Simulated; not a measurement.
# Ge2P4Zn2, r2SCAN: a self-consistent calculation at fixed positions

Program: an electronic-structure code (development build), plane waves with its own PAW datasets. The cell is a crystal's, with a point defect. It was generated, and needn't be a real material.

## Input

Lengths are in Å, energies in eV and positions fractional. Keys for the starting density, mixing and convergence are left out.

```yaml
crystal:
  lattice:
    - [-0.007411, 5.467464, 0.000112]
    - [5.498824, -0.007411, -0.018847]
    - [2.764277, 2.729916, -5.421461]
  atoms:
    - { symbol: Ge, position: [0.490914, 0.452801, 0.952742] }
    - { symbol: Ge, position: [0.243058, 0.718702, 0.538993] }
    - { symbol: P, position: [0.98951, 0.968978, 0.008398] }
    - { symbol: Zn, position: [0.813035, 0.224069, 0.478732] }
    - { symbol: Zn, position: [0.341042, 0.334042, 0.785964] }
    - { symbol: P, position: [0.646399, 0.093149, 0.248494] }
    - { symbol: P, position: [0.909602, 0.807772, 0.795953] }
    - { symbol: P, position: [0.133568, 0.583507, 0.285993] }
kpoints:
  mp_grid: { grid: [4, 4, 4], shift: [0.0, 0.0, 0.0] }
magnetization:
  spin_polarized: false
scf:
  occupations: { method: fermi_dirac }
  lower_state_search: "off"
hamiltonian:
  pseudopotentials: { kind: paw }
  xc: r2scan
total_charge: 1
basis:
  ecutwfc: 500
```

## Result

- Free energy: -18298.1547 eV per cell, -2287.2693 eV per atom (its zero depends on the PAW datasets)
- Energy extrapolated to zero smearing: -18298.1219 eV per cell
- Valence electrons: 71
- k-points at the start of the run: 36
- Spin: not polarised

Electrons near each atom are the smooth valence density's integral over a sphere (radii in Å: Ge 1.40, P 1.39, Zn 1.40). The spheres may overlap, only waves up to 11 Å⁻¹ are summed, and the values aren't ionic charges.

| Atom | Electrons |
|---|---|
| Ge 1 | 13.19 |
| Ge 2 | 13.24 |
| P 3 | 4.70 |
| Zn 4 | 11.37 |
| Zn 5 | 12.05 |
| P 6 | 4.50 |
| P 7 | 4.76 |
| P 8 | 4.46 |

Long-wave Fourier components of the smooth valence density, as its integral over the cell times exp(-iG·r), in electrons:

| h k l | d, Å | Re | Im |
|---|---|---|---|
| 0 0 1 | 5.412 | -4.47 | 11.5 |
| 0 1 1 | 4.916 | -4.76 | -13.5 |
| 0 1 0 | 4.889 | -12.9 | -7.25 |
| 1 0 0 | 4.880 | -6.59 | -9.48 |
| 1 0 1 | 4.880 | -2.12 | -6.07 |
| 1 -1 0 | 3.882 | 0.92 | 3.54 |
| 1 1 1 | 3.872 | -15.8 | 6.23 |
| 1 -1 -1 | 3.162 | 27.1 | -24.1 |
| 1 1 2 | 3.156 | 25.0 | -8.24 |
| 1 -1 1 | 3.147 | 34.0 | 5.77 |
| 1 1 0 | 3.142 | 24.3 | 17.6 |
| 0 1 2 | 3.026 | 7.14 | -2.62 |
| 1 0 -1 | 3.011 | -21.9 | 6.48 |
| 1 0 2 | 3.011 | -3.05 | -1.59 |

This state isn't known to be the ground state.
